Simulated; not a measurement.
# IrPbTb, PBE: a self-consistent calculation at fixed positions

Program: an electronic-structure code (development build), plane waves with its own PAW datasets. The cell is a known structure type with other elements put in, then strained and with its atoms displaced. It was generated, and needn't be a real material.

## Input

Lengths are in Å, energies in eV and positions fractional. Keys for the starting density, mixing and convergence are left out.

```yaml
crystal:
  lattice:
    - [-0.102641, 3.303944, 3.415923]
    - [3.157521, 0.026863, 3.286419]
    - [3.242138, 3.259057, -0.057754]
  atoms:
    - { symbol: Ir, position: [0.230402, 0.226422, 0.235122] }
    - { symbol: Pb, position: [0.009686, 0.077743, 0.939904] }
    - { symbol: Tb, position: [0.533505, 0.447632, 0.510792] }
kpoints:
  mp_grid: { grid: [5, 5, 5], shift: [0.5, 0.5, 0.5] }
magnetization:
  spin_polarized: false
scf:
  occupations: { method: fermi_dirac }
  lower_state_search: "off"
hamiltonian:
  pseudopotentials: { kind: paw }
  xc: pbe
basis:
  ecutwfc: 420
```

## Result

- Free energy: -33780.7855 eV per cell, -11260.2618 eV per atom (its zero depends on the PAW datasets)
- Energy extrapolated to zero smearing: -33780.3928 eV per cell
- Valence electrons: 50
- k-points at the start of the run: 63
- Spin: not polarised

Electrons near each atom are the smooth valence density's integral over a sphere (radii in Å: Ir 1.40, Pb 1.40, Tb 1.40). The spheres may overlap, only waves up to 11 Å⁻¹ are summed, and the values aren't ionic charges.

| Atom | Electrons |
|---|---|
| Ir 1 | 16.14 |
| Pb 2 | 12.28 |
| Tb 3 | 17.05 |

Long-wave Fourier components of the smooth valence density, as its integral over the cell times exp(-iG·r), in electrons:

| h k l | d, Å | Re | Im |
|---|---|---|---|
| 1 0 0 | 3.913 | -2.58 | -9.95 |
| 0 0 1 | 3.844 | -3.88 | -7.83 |
| 1 1 1 | 3.756 | -8.86 | 9.02 |
| 0 1 0 | 3.717 | -2.92 | -20.5 |
| 1 1 0 | 3.375 | 9.01 | -5.86 |
| 1 0 1 | 3.268 | 9.07 | -3.20 |
| 0 1 1 | 3.247 | 9.51 | -0.29 |
| 1 0 -1 | 2.409 | 22.3 | -3.53 |
| 2 1 1 | 2.373 | 21.3 | 0.77 |
| 0 1 -1 | 2.323 | 19.3 | -0.15 |
| 1 -1 0 | 2.309 | 19.9 | -2.66 |
| 1 1 2 | 2.298 | 20.7 | 4.11 |
| 1 2 1 | 2.277 | 18.7 | 3.62 |
| 2 1 0 | 2.068 | -6.65 | 3.68 |

This state isn't known to be the ground state.
